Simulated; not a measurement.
# S4Cs3Ta, a composed functional: a self-consistent calculation at fixed positions

Program: an electronic-structure code (development build), plane waves with its own PAW datasets. The cell is a known structure type with other elements put in, at an estimated volume. It was generated, and needn't be a real material.

## Input

Lengths are in Å, energies in eV and positions fractional. Keys for the starting density, mixing and convergence are left out.

```yaml
crystal:
  lattice:
    - [-4.124135, 4.124135, 4.124135]
    - [4.124135, -4.124135, 4.124135]
    - [4.124135, 4.124135, -4.124135]
  atoms:
    - { symbol: S, position: [0.36, 0.36, 0.36] }
    - { symbol: S, position: [0.64, 0.0, 0.0] }
    - { symbol: S, position: [0.0, 0.0, 0.64] }
    - { symbol: S, position: [0.0, 0.64, 0.0] }
    - { symbol: Cs, position: [0.0, 0.5, 0.5] }
    - { symbol: Cs, position: [0.5, 0.0, 0.5] }
    - { symbol: Cs, position: [0.5, 0.5, 0.0] }
    - { symbol: Ta, position: [0.0, 0.0, 0.0] }
kpoints:
  mp_grid: { grid: [3, 3, 3], shift: [0.0, 0.0, 0.0] }
magnetization:
  spin_polarized: false
scf:
  occupations: { method: fermi_dirac, width: 0.0111 }
  lower_state_search: "off"
hamiltonian:
  pseudopotentials: { kind: paw }
  xc: { exchange: { pbe: 0.74, b88: 0.26 }, correlation: pbe }
basis:
  ecutwfc: 420
```

## Result

- Free energy: -30591.6705 eV per cell, -3823.9588 eV per atom (its zero depends on the PAW datasets)
- Energy extrapolated to zero smearing: -30591.6705 eV per cell
- Valence electrons: 64
- k-points at the start of the run: 4
- Spin: not polarised

Electrons near each atom are the smooth valence density's integral over a sphere (radii in Å: S 1.32, Cs 1.40, Ta 1.40). The spheres may overlap, only waves up to 11 Å⁻¹ are summed, and the values aren't ionic charges.

| Atom | Electrons |
|---|---|
| S 1 | 5.21 |
| S 2 | 5.21 |
| S 3 | 5.21 |
| S 4 | 5.21 |
| Cs 5 | 6.71 |
| Cs 6 | 6.71 |
| Cs 7 | 6.71 |
| Ta 8 | 10.73 |

Long-wave Fourier components of the smooth valence density, as the integral over the cell of the density times exp(-iG·r), in electrons:

| h k l | d, Å | Re | Im |
|---|---|---|---|
| 0 0 1 | 5.832 | 7.55 | 0.00 |
| 0 1 0 | 5.832 | 7.55 | 0.00 |
| 0 1 -1 | 5.832 | 7.55 | 0.00 |
| 1 0 0 | 5.832 | 7.55 | 0.00 |
| 1 0 -1 | 5.832 | 7.55 | 0.00 |
| 1 -1 0 | 5.832 | 7.55 | 0.00 |
| 1 1 -1 | 4.124 | 12.9 | 0.00 |
| 1 -1 1 | 4.124 | 12.9 | 0.00 |
| 1 -1 -1 | 4.124 | 12.9 | 0.00 |
| 0 2 -1 | 3.367 | 1.95 | -8.09 |
| 1 1 0 | 3.367 | 1.95 | 8.09 |
| 1 1 -2 | 3.367 | 1.95 | 8.09 |
| 0 1 1 | 3.367 | 1.95 | 8.09 |
| 0 1 -2 | 3.367 | 1.95 | 8.09 |

This state isn't known to be the ground state.
